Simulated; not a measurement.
# Ag2Ge2Ca, HSE06 with spin-orbit coupling: a self-consistent calculation at fixed positions

Program: an electronic-structure code (development build), plane waves with its own PAW datasets. The cell is strained, with displaced atoms. It was generated, and needn't be a real material.

## Input

Lengths are in Å, energies in eV and positions fractional. Keys for the starting density, mixing and convergence are left out.

```yaml
crystal:
  lattice:
    - [-0.000779, 4.314903, -0.000884]
    - [4.315625, -0.000779, 0.000193]
    - [2.157179, 2.158178, -5.449603]
  atoms:
    - { symbol: Ag, position: [0.752931, 0.246594, 0.493141] }
    - { symbol: Ag, position: [0.25684, 0.744451, 0.493112] }
    - { symbol: Ge, position: [0.369283, 0.377819, 0.223507] }
    - { symbol: Ge, position: [0.617957, 0.624063, 0.76977] }
    - { symbol: Ca, position: [0.014692, 0.991958, 0.003447] }
kpoints:
  mp_grid: { grid: [3, 3, 2], shift: [0, 0, 0] }
magnetization:
  noncollinear: true
  spin_orbit: true
scf:
  occupations: { method: gaussian, width: 0.124 }
hamiltonian:
  pseudopotentials: { kind: paw_fr }
  xc: hse06
basis:
  ecutwfc: 420
```

## Result

The hybrid ran on the mesh above. Its free energy and density were then corrected to a 5×5×4 mesh, by adding the change that a PBE run showed between the two meshes.

- Free energy: -25595.0611 eV per cell, -5119.0122 eV per atom (its zero depends on the PAW datasets)
- Valence electrons: 76
- k-points at the start of the run: 10
- Spin: spinor wavefunctions, with every site's spin moment under 0.01 μB

Electrons near each atom are the smooth valence density's integral over a sphere (radii in Å: Ag 1.40, Ge 1.40, Ca 1.40). The spheres may overlap, only waves up to 11 Å⁻¹ are summed, and the values aren't ionic charges.

| Atom | Electrons |
|---|---|
| Ag 1 | 18.23 |
| Ag 2 | 18.23 |
| Ge 3 | 13.08 |
| Ge 4 | 13.04 |
| Ca 5 | 8.36 |

Long-wave Fourier components of the smooth valence density, as its integral over the cell times exp(-iG·r), in electrons:

| h k l | d, Å | Re | Im |
|---|---|---|---|
| 0 0 1 | 5.449 | -21.7 | -1.54 |
| 0 1 0 | 4.013 | -9.32 | 0.43 |
| 1 0 1 | 4.013 | -10.6 | -1.87 |
| 0 1 1 | 4.012 | -10.7 | -0.06 |
| 1 0 0 | 4.011 | -9.38 | -1.26 |
| 1 -1 0 | 3.052 | -0.55 | 1.61 |
| 1 1 1 | 3.051 | -0.70 | -0.33 |
| 1 0 2 | 2.780 | 13.6 | 0.00 |
| 0 1 -1 | 2.779 | 16.2 | 0.08 |
| 0 1 2 | 2.779 | 14.0 | 0.34 |
| 1 0 -1 | 2.779 | 16.4 | -0.18 |
| 0 0 2 | 2.725 | 10.9 | 1.05 |
| 1 -1 1 | 2.663 | 30.6 | -1.00 |
| 1 -1 -1 | 2.662 | 30.3 | -2.89 |

This state isn't known to be the ground state.
